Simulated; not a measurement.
# Li2Er2O4, PBE: a self-consistent calculation at fixed positions

Program: an electronic-structure code (development build), plane waves with its own PAW datasets. The cell matches entry 4002498 of the Crystallography Open Database, at 1.046 times its volume per atom.

## Input

Lengths are in Å, energies in eV and positions fractional. Keys for the starting density, mixing and convergence are left out.

```yaml
crystal:
  lattice:
    - [0.0, 4.4959, 0.0]
    - [4.4959, 0.0, 0.0]
    - [2.24795, 2.24795, -5.187577]
  atoms:
    - { symbol: Li, position: [0.5, 0.5, 0.0] }
    - { symbol: Li, position: [0.25, 0.75, 0.5] }
    - { symbol: Er, position: [0.0, 0.0, 0.0] }
    - { symbol: Er, position: [0.75, 0.25, 0.5] }
    - { symbol: O, position: [0.2234, 0.2234, 0.5532] }
    - { symbol: O, position: [0.9734, 0.4734, 0.0532] }
    - { symbol: O, position: [0.5266, 0.0266, 0.9468] }
    - { symbol: O, position: [0.7766, 0.7766, 0.4468] }
kpoints:
  mp_grid: { grid: [4, 4, 4], shift: [0.0, 0.0, 0.0] }
magnetization:
  spin_polarized: false
scf:
  occupations: { method: fermi_dirac }
  lower_state_search: "off"
hamiltonian:
  pseudopotentials: { kind: paw }
  xc: pbe
basis:
  ecutwfc: 420
```

## Result

- Free energy: -26862.1749 eV per cell, -3357.7719 eV per atom (its zero depends on the PAW datasets)
- Energy extrapolated to zero smearing: -26861.6442 eV per cell
- Valence electrons: 74
- k-points at the start of the run: 13
- Spin: not polarised

Electrons near each atom are the smooth valence density's integral over a sphere (radii in Å: Li 1.40, Er 1.40, O 0.95). The spheres may overlap, only waves up to 11 Å⁻¹ are summed, and the values aren't ionic charges.

| Atom | Electrons |
|---|---|
| Li 1 | 2.70 |
| Li 2 | 2.70 |
| Er 3 | 20.15 |
| Er 4 | 20.15 |
| O 5 | 5.65 |
| O 6 | 5.65 |
| O 7 | 5.65 |
| O 8 | 5.65 |

Long-wave Fourier components of the smooth valence density, as its integral over the cell times exp(-iG·r), in electrons:

| h k l | d, Å | Re | Im |
|---|---|---|---|
| 0 1 0 | 4.125 | 16.7 | -16.7 |
| 0 1 1 | 4.125 | 16.7 | 16.7 |
| 1 0 0 | 4.125 | 16.7 | 16.7 |
| 1 0 1 | 4.125 | 16.7 | -16.7 |
| 0 1 2 | 2.741 | 7.75 | -7.75 |
| 0 1 -1 | 2.741 | 7.75 | 7.75 |
| 1 0 2 | 2.741 | 7.75 | 7.75 |
| 1 0 -1 | 2.741 | 7.75 | -7.75 |
| 1 1 0 | 2.711 | 14.6 | 0.00 |
| 1 1 2 | 2.711 | 14.6 | 0.00 |
| 1 -1 1 | 2.711 | 14.6 | 0.00 |
| 1 -1 -1 | 2.711 | 14.6 | 0.00 |
| 0 0 2 | 2.594 | 42.5 | 0.00 |
| 0 2 1 | 2.248 | 40.3 | 0.00 |

This state isn't known to be the ground state.
